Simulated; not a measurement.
# NiSi3P4, PBE: a self-consistent calculation at fixed positions

Program: an electronic-structure code (development build), plane waves with its own PAW datasets. The cell is strained, with displaced atoms. It was generated, and needn't be a real material.

## Input

Lengths are in Å, energies in eV and positions fractional. Keys for the starting density, mixing and convergence are left out.

```yaml
crystal:
  lattice:
    - [-0.05977, 5.16374, -0.031023]
    - [5.312024, -0.05977, 0.030657]
    - [2.59538, 2.583099, -5.225431]
  atoms:
    - { symbol: Ni, position: [0.988491, 0.002716, 0.00581] }
    - { symbol: Si, position: [0.492755, 0.505857, 0.000454] }
    - { symbol: P, position: [0.639906, 0.126468, 0.224355] }
    - { symbol: P, position: [0.882843, 0.86961, 0.758976] }
    - { symbol: P, position: [0.117857, 0.651328, 0.240073] }
    - { symbol: P, position: [0.367622, 0.378287, 0.754334] }
    - { symbol: Si, position: [0.249602, 0.744763, 0.498939] }
    - { symbol: Si, position: [0.739317, 0.250631, 0.513315] }
kpoints:
  mp_grid: { grid: [4, 4, 4], shift: [0.5, 0.5, 0.0] }
magnetization:
  spin_polarized: false
scf:
  occupations: { method: fermi_dirac }
  lower_state_search: "off"
hamiltonian:
  pseudopotentials: { kind: paw }
  xc: pbe
total_charge: -1
basis:
  ecutwfc: 420
```

## Result

- Free energy: -10762.7765 eV per cell, -1345.3471 eV per atom (its zero depends on the PAW datasets)
- Energy extrapolated to zero smearing: -10762.7326 eV per cell
- Valence electrons: 51
- k-points at the start of the run: 32
- Spin: not polarised

Electrons near each atom are the smooth valence density's integral over a sphere (radii in Å: Ni 1.38, Si 1.40, P 1.39). The spheres may overlap, only waves up to 11 Å⁻¹ are summed, and the values aren't ionic charges.

| Atom | Electrons |
|---|---|
| Ni 1 | 18.32 |
| Si 2 | 3.76 |
| P 3 | 4.98 |
| P 4 | 4.95 |
| P 5 | 4.96 |
| P 6 | 5.00 |
| Si 7 | 3.77 |
| Si 8 | 3.58 |

Long-wave Fourier components of the smooth valence density, as its integral over the cell times exp(-iG·r), in electrons:

| h k l | d, Å | Re | Im |
|---|---|---|---|
| 0 0 1 | 5.225 | 14.8 | -0.34 |
| 0 1 0 | 4.756 | 13.8 | 0.28 |
| 0 1 1 | 4.713 | 14.5 | -1.42 |
| 1 0 1 | 4.650 | 14.0 | 0.68 |
| 1 0 0 | 4.607 | 14.0 | 1.14 |
| 1 -1 0 | 3.744 | 13.3 | 1.03 |
| 1 1 1 | 3.660 | 13.2 | 0.43 |
| 1 -1 1 | 3.068 | 16.7 | 8.21 |
| 1 -1 -1 | 3.020 | 16.7 | -5.22 |
| 1 1 2 | 2.998 | 16.9 | -7.39 |
| 1 1 0 | 2.997 | 17.2 | 8.00 |
| 0 1 -1 | 2.928 | 12.5 | 0.49 |
| 1 0 2 | 2.903 | 12.5 | 0.23 |
| 0 1 2 | 2.897 | 11.9 | -1.63 |

This state isn't known to be the ground state.
